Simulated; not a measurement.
# Bi2Pb4Te2S5Se, r2SCAN: a self-consistent calculation at fixed positions

Program: an electronic-structure code (development build), plane waves with its own PAW datasets. The cell is a crystal's, with a point defect. It was generated, and needn't be a real material.

## Input

Lengths are in Å, energies in eV and positions fractional. Keys for the starting density, mixing and convergence are left out.

```yaml
crystal:
  lattice:
    - [2.256485, 3.719029, 0.026605]
    - [-2.254937, 3.718135, 0.079677]
    - [-0.29833, -2.134717, 24.035884]
  atoms:
    - { symbol: Bi, position: [0.550249, 0.54455, 0.640876] }
    - { symbol: Bi, position: [0.450515, 0.456106, 0.361235] }
    - { symbol: Pb, position: [0.927941, 0.933824, 0.783079] }
    - { symbol: Pb, position: [0.070419, 0.073411, 0.213985] }
    - { symbol: Pb, position: [0.308619, 0.301325, 0.927443] }
    - { symbol: Pb, position: [0.679453, 0.710571, 0.072274] }
    - { symbol: Te, position: [0.853891, 0.849181, 0.56428] }
    - { symbol: Te, position: [0.145433, 0.150599, 0.438349] }
    - { symbol: S, position: [0.240655, 0.228667, 0.71436] }
    - { symbol: S, position: [0.763595, 0.760998, 0.286626] }
    - { symbol: S, position: [0.613535, 0.613507, 0.855909] }
    - { symbol: S, position: [0.383341, 0.385205, 0.14171] }
    - { symbol: S, position: [0.001728, 0.012441, 0.998523] }
    - { symbol: Se, position: [0.742201, 0.720522, 0.201736] }
kpoints:
  mp_grid: { grid: [5, 5, 1], shift: [0.0, 0.0, 0.5] }
magnetization:
  spin_polarized: false
scf:
  occupations: { method: fermi_dirac }
  lower_state_search: "off"
hamiltonian:
  pseudopotentials: { kind: paw }
  xc: r2scan
basis:
  ecutwfc: 500
```

## Result

- Free energy: -96504.3472 eV per cell, -6893.1677 eV per atom (its zero depends on the PAW datasets)
- Energy extrapolated to zero smearing: -96504.3276 eV per cell
- Valence electrons: 164
- k-points at the start of the run: 13
- Spin: not polarised

Electrons near each atom are the smooth valence density's integral over a sphere (radii in Å: Bi 1.40, Pb 1.40, Te 1.40, S 1.32, Se 1.40). The spheres may overlap, only waves up to 11 Å⁻¹ are summed, and the values aren't ionic charges.

| Atom | Electrons |
|---|---|
| Bi 1 | 12.58 |
| Bi 2 | 12.60 |
| Pb 3 | 11.79 |
| Pb 4 | 12.21 |
| Pb 5 | 11.78 |
| Pb 6 | 11.82 |
| Te 7 | 14.02 |
| Te 8 | 13.99 |
| S 9 | 5.20 |
| S 10 | 5.55 |
| S 11 | 5.20 |
| S 12 | 5.29 |
| S 13 | 5.20 |
| Se 14 | 15.69 |

Long-wave Fourier components of the smooth valence density, as its integral over the cell times exp(-iG·r), in electrons:

| h k l | d, Å | Re | Im |
|---|---|---|---|
| 0 0 1 | 24.059 | -1.94 | -14.6 |
| 0 0 2 | 12.029 | -11.3 | -9.46 |
| 0 0 3 | 8.020 | -7.04 | 8.48 |
| 0 0 4 | 6.015 | -6.97 | 14.4 |
| 0 0 5 | 4.812 | 30.1 | -0.35 |
| 0 0 6 | 4.010 | -18.2 | -11.9 |
| 0 1 0 | 3.857 | 2.48 | 11.7 |
| 1 0 0 | 3.851 | 2.60 | 12.0 |
| 1 0 -1 | 3.838 | -6.96 | 2.64 |
| 0 1 -1 | 3.819 | -5.69 | 1.09 |
| 0 1 1 | 3.797 | 1.92 | 5.65 |
| 1 0 1 | 3.768 | -0.66 | 3.99 |
| 1 0 -2 | 3.732 | -28.6 | -10.9 |
| 1 1 0 | 3.709 | -7.31 | -3.60 |

This state isn't known to be the ground state.
